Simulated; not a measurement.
# Bi4N4, B3LYP: a self-consistent calculation at fixed positions

Program: an electronic-structure code (development build), plane waves with its own PAW datasets. The cell is a known structure type with other elements put in, at an estimated volume. It was generated, and needn't be a real material.

## Input

Lengths are in Å, energies in eV and positions fractional. Keys for the starting density, mixing and convergence are left out.

```yaml
crystal:
  lattice:
    - [-3.612371, 3.612371, 3.152943]
    - [3.612371, -3.612371, 3.152943]
    - [3.612371, 3.612371, -3.152943]
  atoms:
    - { symbol: Bi, position: [0.25, 0.25, 0.0] }
    - { symbol: Bi, position: [0.75, 0.75, 0.0] }
    - { symbol: Bi, position: [0.75, 0.25, 0.5] }
    - { symbol: Bi, position: [0.25, 0.75, 0.5] }
    - { symbol: "N", position: [0.679, 0.179, 0.858] }
    - { symbol: "N", position: [0.179, 0.321, 0.5] }
    - { symbol: "N", position: [0.321, 0.821, 0.142] }
    - { symbol: "N", position: [0.821, 0.679, 0.5] }
kpoints:
  mp_grid: { grid: [2, 2, 2], shift: [0, 0, 0] }
magnetization:
  spin_polarized: false
scf:
  occupations: { method: gaussian, width: 0.1022 }
hamiltonian:
  pseudopotentials: { kind: paw }
  xc: b3lyp
basis:
  ecutwfc: 420
```

## Result

The hybrid ran on the mesh above. Its free energy and density were then corrected to a 4×4×4 mesh, by adding the change that a BLYP run showed between the two meshes.

- Free energy: -51175.5780 eV per cell, -6396.9473 eV per atom (its zero depends on the PAW datasets)
- Valence electrons: 80
- k-points at the start of the run: 4
- Spin: not polarised

Electrons near each atom are the smooth valence density's integral over a sphere (radii in Å: Bi 1.40, N 1.02). The spheres may overlap, only waves up to 11 Å⁻¹ are summed, and the values aren't ionic charges.

| Atom | Electrons |
|---|---|
| Bi 1 | 12.52 |
| Bi 2 | 12.52 |
| Bi 3 | 12.73 |
| Bi 4 | 12.73 |
| N 5 | 4.49 |
| N 6 | 4.49 |
| N 7 | 4.49 |
| N 8 | 4.49 |

Long-wave Fourier components of the smooth valence density, as its integral over the cell times exp(-iG·r), in electrons:

| h k l | d, Å | Re | Im |
|---|---|---|---|
| 0 0 1 | 5.109 | -3.32 | 0.00 |
| 1 -1 0 | 5.109 | -3.32 | 0.00 |
| 1 -1 1 | 3.612 | 27.3 | 0.00 |
| 1 -1 -1 | 3.612 | 27.3 | 0.00 |
| 1 1 -1 | 3.153 | -18.4 | 0.00 |
| 0 1 1 | 2.876 | 9.24 | 0.00 |
| 0 1 -2 | 2.876 | -9.24 | 0.00 |
| 1 0 1 | 2.876 | -9.24 | 0.00 |
| 1 0 -2 | 2.876 | 9.24 | 0.00 |
| 1 -2 0 | 2.876 | -9.24 | 0.00 |
| 1 -2 1 | 2.876 | 9.24 | 0.00 |
| 2 -1 0 | 2.876 | 9.24 | 0.00 |
| 2 -1 -1 | 2.876 | -9.24 | 0.00 |
| 0 2 -1 | 2.683 | -2.08 | 0.00 |

This state isn't known to be the ground state.
